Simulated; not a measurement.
# Se4Cu2Al2, RPBE: a self-consistent calculation at fixed positions

Program: an electronic-structure code (development build), plane waves with its own PAW datasets. The cell is strained, with displaced atoms. It was generated, and needn't be a real material.

## Input

Lengths are in Å, energies in eV and positions fractional. Keys for the starting density, mixing and convergence are left out.

```yaml
crystal:
  lattice:
    - [-0.031376, 5.568692, 0.029865]
    - [5.601002, -0.031376, 0.021131]
    - [2.764269, 2.739623, -5.40733]
  atoms:
    - { symbol: Se, position: [0.365159, 0.378112, 0.755869] }
    - { symbol: Se, position: [0.629378, 0.090675, 0.259573] }
    - { symbol: Se, position: [0.85892, 0.874375, 0.756014] }
    - { symbol: Se, position: [0.143244, 0.648637, 0.251867] }
    - { symbol: Cu, position: [0.996684, 0.98241, 0.017736] }
    - { symbol: Cu, position: [0.735638, 0.248808, 0.511823] }
    - { symbol: Al, position: [0.49454, 0.507407, 0.979677] }
    - { symbol: Al, position: [0.262461, 0.743863, 0.506779] }
kpoints:
  mp_grid: { grid: [4, 4, 4], shift: [0.5, 0.5, 0.5] }
magnetization:
  spin_polarized: false
scf:
  occupations: { method: fermi_dirac, width: 0.0379 }
  lower_state_search: "off"
hamiltonian:
  pseudopotentials: { kind: paw }
  xc: rpbe
basis:
  ecutwfc: 420
```

## Result

- Free energy: -36246.1700 eV per cell, -4530.7712 eV per atom (its zero depends on the PAW datasets)
- Energy extrapolated to zero smearing: -36246.1700 eV per cell
- Valence electrons: 108
- k-points at the start of the run: 32
- Spin: not polarised

Electrons near each atom are the smooth valence density's integral over a sphere (radii in Å: Se 1.40, Cu 1.40, Al 1.40). The spheres may overlap, only waves up to 11 Å⁻¹ are summed, and the values aren't ionic charges.

| Atom | Electrons |
|---|---|
| Se 1 | 15.36 |
| Se 2 | 15.27 |
| Se 3 | 15.24 |
| Se 4 | 15.29 |
| Cu 5 | 18.74 |
| Cu 6 | 18.55 |
| Al 7 | 2.27 |
| Al 8 | 2.47 |

Long-wave Fourier components of the smooth valence density, as the integral over the cell of the density times exp(-iG·r), in electrons:

| h k l | d, Å | Re | Im |
|---|---|---|---|
| 0 0 1 | 5.433 | -0.06 | -0.40 |
| 0 1 0 | 4.994 | 18.7 | -9.66 |
| 1 0 0 | 4.977 | 12.5 | 15.3 |
| 0 1 1 | 4.963 | 19.5 | 12.1 |
| 1 0 1 | 4.934 | 15.2 | -17.2 |
| 1 -1 0 | 3.971 | 0.24 | 2.32 |
| 1 1 1 | 3.927 | -0.59 | -2.58 |
| 1 -1 -1 | 3.209 | 32.4 | -42.6 |
| 1 -1 1 | 3.203 | 32.8 | 42.1 |
| 1 1 0 | 3.202 | 30.1 | 48.2 |
| 1 1 2 | 3.163 | 28.4 | -46.7 |
| 0 1 -1 | 3.052 | 9.48 | 20.7 |
| 1 0 -1 | 3.051 | 17.9 | -12.8 |
| 0 1 2 | 3.031 | 10.1 | -18.0 |

This state isn't known to be the ground state.
